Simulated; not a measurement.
# S8CuFeCr4, r2SCAN: a self-consistent calculation at fixed positions

Program: an electronic-structure code (development build), plane waves with its own PAW datasets. The cell is strained, with displaced atoms. It was generated, and needn't be a real material.

## Input

Lengths are in Å, energies in eV and positions fractional. Keys for the starting density, mixing and convergence are left out.

```yaml
crystal:
  lattice:
    - [0.003041, 4.960054, 4.951357]
    - [4.948627, -0.006477, 4.960874]
    - [4.959069, 4.980014, -0.016919]
  atoms:
    - { symbol: S, position: [0.624452, 0.631291, 0.605703] }
    - { symbol: S, position: [0.16013, 0.596898, 0.627255] }
    - { symbol: S, position: [0.602986, 0.643111, 0.114928] }
    - { symbol: S, position: [0.660868, 0.141789, 0.608789] }
    - { symbol: S, position: [0.168443, 0.154839, 0.07648] }
    - { symbol: S, position: [0.637161, 0.079633, 0.13417] }
    - { symbol: S, position: [0.107116, 0.148595, 0.615967] }
    - { symbol: S, position: [0.073912, 0.620397, 0.168564] }
    - { symbol: Cu, position: [0.704278, 0.77949, 0.743998] }
    - { symbol: Fe, position: [0.039112, 0.988904, 0.997263] }
    - { symbol: Cr, position: [0.419385, 0.337495, 0.369495] }
    - { symbol: Cr, position: [0.848093, 0.438799, 0.403231] }
    - { symbol: Cr, position: [0.399221, 0.358625, 0.900755] }
    - { symbol: Cr, position: [0.395352, 0.895616, 0.370244] }
kpoints:
  mp_grid: { grid: [3, 3, 3], shift: [0.0, 0.5, 0.5] }
magnetization:
  spin_polarized: false
scf:
  occupations: { method: fermi_dirac }
  lower_state_search: "off"
hamiltonian:
  pseudopotentials: { kind: paw }
  xc: r2scan
basis:
  ecutwfc: 500
```

## Result

- Free energy: -31895.9732 eV per cell, -2278.2838 eV per atom (its zero depends on the PAW datasets)
- Energy extrapolated to zero smearing: -31895.6899 eV per cell
- Valence electrons: 139
- k-points at the start of the run: 14
- Spin: not polarised

Electrons near each atom are the smooth valence density's integral over a sphere (radii in Å: S 1.32, Cu 1.40, Fe 1.40, Cr 1.40). The spheres may overlap, only waves up to 11 Å⁻¹ are summed, and the values aren't ionic charges.

| Atom | Electrons |
|---|---|
| S 1 | 5.89 |
| S 2 | 5.22 |
| S 3 | 5.38 |
| S 4 | 5.47 |
| S 5 | 5.47 |
| S 6 | 5.58 |
| S 7 | 5.43 |
| S 8 | 5.61 |
| Cu 9 | 19.08 |
| Fe 10 | 15.98 |
| Cr 11 | 13.12 |
| Cr 12 | 14.10 |
| Cr 13 | 13.38 |
| Cr 14 | 13.48 |

Long-wave Fourier components of the smooth valence density, as the integral over the cell of the density times exp(-iG·r), in electrons:

| h k l | d, Å | Re | Im |
|---|---|---|---|
| 0 0 1 | 5.749 | -4.22 | -0.54 |
| 0 1 0 | 5.733 | 0.86 | 0.57 |
| 1 1 1 | 5.723 | 5.23 | 6.10 |
| 1 0 0 | 5.719 | -14.1 | 3.16 |
| 1 0 1 | 4.973 | -1.91 | -8.54 |
| 1 1 0 | 4.965 | -10.8 | -3.59 |
| 0 1 1 | 4.952 | 2.83 | 1.46 |
| 0 1 -1 | 3.523 | 27.1 | -3.53 |
| 1 1 2 | 3.514 | 26.3 | -6.22 |
| 1 0 -1 | 3.509 | 25.6 | -8.85 |
| 1 -1 0 | 3.504 | 25.7 | -6.62 |
| 2 1 1 | 3.504 | 24.5 | 2.51 |
| 1 2 1 | 3.503 | 25.4 | -6.13 |
| 1 0 2 | 3.004 | 24.8 | -31.4 |

This state isn't known to be the ground state. Spin polarisation was switched off, and a magnetic state may lie much lower.
